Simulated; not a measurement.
# Si8Ru4Pr4, PBE: a self-consistent calculation at fixed positions

Program: an electronic-structure code (development build), plane waves with its own PAW datasets. The cell is strained, with displaced atoms. It was generated, and needn't be a real material.

## Input

Lengths are in Å, energies in eV and positions fractional. Keys for the starting density, mixing and convergence are left out.

```yaml
crystal:
  lattice:
    - [4.43743, 0.130314, 0.015828]
    - [0.236436, 8.015726, -0.177146]
    - [-1.717546, -0.227787, 8.160264]
  atoms:
    - { symbol: Si, position: [0.054315, 0.119422, 0.092276] }
    - { symbol: Si, position: [0.024484, 0.61091, 0.096397] }
    - { symbol: Si, position: [0.982805, 0.378062, 0.920738] }
    - { symbol: Si, position: [0.95009, 0.880999, 0.909397] }
    - { symbol: Ru, position: [0.125124, 0.117593, 0.400116] }
    - { symbol: Ru, position: [0.094138, 0.618395, 0.376497] }
    - { symbol: Ru, position: [0.880004, 0.372768, 0.60158] }
    - { symbol: Ru, position: [0.89299, 0.878694, 0.595012] }
    - { symbol: Pr, position: [0.422974, 0.120699, 0.786761] }
    - { symbol: Pr, position: [0.389758, 0.627014, 0.801406] }
    - { symbol: Pr, position: [0.590268, 0.374223, 0.214612] }
    - { symbol: Pr, position: [0.540595, 0.873109, 0.198839] }
    - { symbol: Si, position: [0.670779, 0.118273, 0.498283] }
    - { symbol: Si, position: [0.665557, 0.623956, 0.493873] }
    - { symbol: Si, position: [0.323357, 0.363903, 0.519096] }
    - { symbol: Si, position: [0.331698, 0.874293, 0.497529] }
kpoints:
  mp_grid: { grid: [4, 3, 3], shift: [0.0, 0.5, 0.0] }
magnetization:
  spin_polarized: false
scf:
  occupations: { method: fermi_dirac }
  lower_state_search: "off"
hamiltonian:
  pseudopotentials: { kind: paw }
  xc: pbe
basis:
  ecutwfc: 420
```

## Result

- Free energy: -56349.1278 eV per cell, -3521.8205 eV per atom (its zero depends on the PAW datasets)
- Energy extrapolated to zero smearing: -56348.3330 eV per cell
- Valence electrons: 148
- k-points at the start of the run: 19
- Spin: not polarised

Electrons near each atom are the smooth valence density's integral over a sphere (radii in Å: Si 1.40, Ru 1.40, Pr 1.40). The spheres may overlap, only waves up to 11 Å⁻¹ are summed, and the values aren't ionic charges.

| Atom | Electrons |
|---|---|
| Si 1 | 3.45 |
| Si 2 | 3.63 |
| Si 3 | 3.43 |
| Si 4 | 3.40 |
| Ru 5 | 15.68 |
| Ru 6 | 15.53 |
| Ru 7 | 15.62 |
| Ru 8 | 15.64 |
| Pr 9 | 10.47 |
| Pr 10 | 10.43 |
| Pr 11 | 10.46 |
| Pr 12 | 10.47 |
| Si 13 | 4.36 |
| Si 14 | 4.09 |
| Si 15 | 4.22 |
| Si 16 | 4.32 |

Long-wave Fourier components of the smooth valence density, as its integral over the cell times exp(-iG·r), in electrons:

| h k l | d, Å | Re | Im |
|---|---|---|---|
| 0 0 1 | 8.160 | -36.7 | -2.13 |
| 0 1 0 | 8.000 | 0.88 | -0.21 |
| 0 1 -1 | 5.843 | -3.44 | 0.39 |
| 0 1 1 | 5.591 | -0.14 | 3.87 |
| 1 0 0 | 4.342 | 13.3 | -2.37 |
| 1 0 -1 | 4.198 | -21.0 | -1.64 |
| 0 0 2 | 4.080 | -3.58 | 0.47 |
| 0 2 0 | 4.000 | 3.00 | 0.13 |
| 1 1 0 | 3.896 | -0.59 | -1.55 |
| 1 1 -1 | 3.829 | 2.68 | -0.96 |
| 1 -1 0 | 3.740 | -3.48 | -3.05 |
| 0 1 -2 | 3.701 | 4.66 | 0.38 |
| 0 2 -1 | 3.656 | 3.07 | -0.27 |
| 1 -1 -1 | 3.615 | 0.34 | 1.96 |

This state isn't known to be the ground state.
